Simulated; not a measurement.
# Pr4Cu4S8, BLYP +U: a self-consistent calculation at fixed positions

Program: an electronic-structure code (development build), plane waves with its own PAW datasets. The cell matches entry 1531685 of the Crystallography Open Database, at 1.010 times its volume per atom.

## Input

Lengths are in Å, energies in eV and positions fractional. Keys for the starting density, mixing and convergence are left out.

```yaml
crystal:
  lattice:
    - [6.578424, 0.0, 0.0]
    - [0.0, 7.248285, 0.0]
    - [-1.040577, 0.0, 6.811306]
  atoms:
    - { symbol: Pr, position: [0.80755, 0.05263, 0.19761] }
    - { symbol: Pr, position: [0.19245, 0.55263, 0.30239] }
    - { symbol: Pr, position: [0.19245, 0.94737, 0.80239] }
    - { symbol: Pr, position: [0.80755, 0.44737, 0.69761] }
    - { symbol: Cu, position: [0.4135, 0.1558, 0.4372] }
    - { symbol: Cu, position: [0.5865, 0.6558, 0.0628] }
    - { symbol: Cu, position: [0.5865, 0.8442, 0.5628] }
    - { symbol: Cu, position: [0.4135, 0.3442, 0.9372] }
    - { symbol: S, position: [0.4116, 0.6161, 0.7196] }
    - { symbol: S, position: [0.5884, 0.1161, 0.7804] }
    - { symbol: S, position: [0.5884, 0.3839, 0.2804] }
    - { symbol: S, position: [0.4116, 0.8839, 0.2196] }
    - { symbol: S, position: [0.0832, 0.2279, 0.5008] }
    - { symbol: S, position: [0.9168, 0.7279, 0.9992] }
    - { symbol: S, position: [0.9168, 0.7721, 0.4992] }
    - { symbol: S, position: [0.0832, 0.2721, 0.0008] }
kpoints:
  mp_grid: { grid: [3, 3, 3], shift: [0.0, 0.0, 0.5] }
magnetization:
  spin_polarized: false
scf:
  occupations: { method: cold, width: 0.1903 }
hamiltonian:
  pseudopotentials: { kind: paw }
  xc: blyp
  hubbard:
    projectors: all-electron-ortho-atomic
    sites:
      - { species: Cu, l: d, u_eff: 5.53 }
      - { species: Pr, l: f, u_eff: 5.25 }
basis:
  ecutwfc: 420
```

## Result

- Free energy: -61619.3272 eV per cell, -3851.2080 eV per atom (its zero depends on the PAW datasets)
- Energy extrapolated to zero smearing: -61619.3272 eV per cell
- Valence electrons: 176
- k-points at the start of the run: 10
- Spin: not polarised

Electrons near each atom are the smooth valence density's integral over a sphere (radii in Å: Pr 1.40, Cu 1.40, S 1.32). The spheres may overlap, only waves up to 11 Å⁻¹ are summed, and the values aren't ionic charges.

| Atom | Electrons |
|---|---|
| Pr 1 | 10.31 |
| Pr 2 | 10.31 |
| Pr 3 | 10.31 |
| Pr 4 | 10.31 |
| Cu 5 | 18.63 |
| Cu 6 | 18.63 |
| Cu 7 | 18.63 |
| Cu 8 | 18.63 |
| S 9 | 5.46 |
| S 10 | 5.46 |
| S 11 | 5.46 |
| S 12 | 5.46 |
| S 13 | 5.48 |
| S 14 | 5.48 |
| S 15 | 5.48 |
| S 16 | 5.48 |

Eigenvalues of the Hubbard occupation matrices (for one spin):

- Pr 1 4f: 0.01 0.01 0.01 0.01 0.01 0.02 1.00
- Pr 2 4f: 0.01 0.01 0.01 0.01 0.01 0.02 1.00
- Pr 3 4f: 0.01 0.01 0.01 0.01 0.01 0.02 1.00
- Pr 4 4f: 0.01 0.01 0.01 0.01 0.01 0.02 1.00
- Cu 5 3d: 0.98 0.98 0.99 0.99 0.99
- Cu 6 3d: 0.98 0.98 0.99 0.99 0.99
- Cu 7 3d: 0.98 0.98 0.99 0.99 0.99
- Cu 8 3d: 0.98 0.98 0.99 0.99 0.99

Long-wave Fourier components of the smooth valence density, as its integral over the cell times exp(-iG·r), in electrons:

| h k l | d, Å | Re | Im |
|---|---|---|---|
| 1 0 0 | 6.503 | -45.8 | 0.00 |
| 0 1 1 | 4.964 | -24.0 | 0.00 |
| 0 1 -1 | 4.964 | -24.0 | 0.00 |
| 1 1 0 | 4.840 | -21.0 | 0.00 |
| 1 -1 0 | 4.840 | 21.0 | 0.00 |
| 1 1 -1 | 4.173 | 15.2 | 0.00 |
| 1 -1 -1 | 4.173 | 15.2 | 0.00 |
| 1 1 1 | 3.752 | 39.2 | 0.00 |
| 1 -1 1 | 3.752 | 39.2 | 0.00 |
| 0 2 0 | 3.624 | -13.8 | 0.00 |
| 0 0 2 | 3.406 | 23.6 | 0.00 |
| 2 0 0 | 3.252 | 21.2 | 0.00 |
| 1 0 -2 | 3.224 | -56.7 | 0.00 |
| 0 2 1 | 3.199 | -23.9 | 0.00 |

This state isn't known to be the ground state.
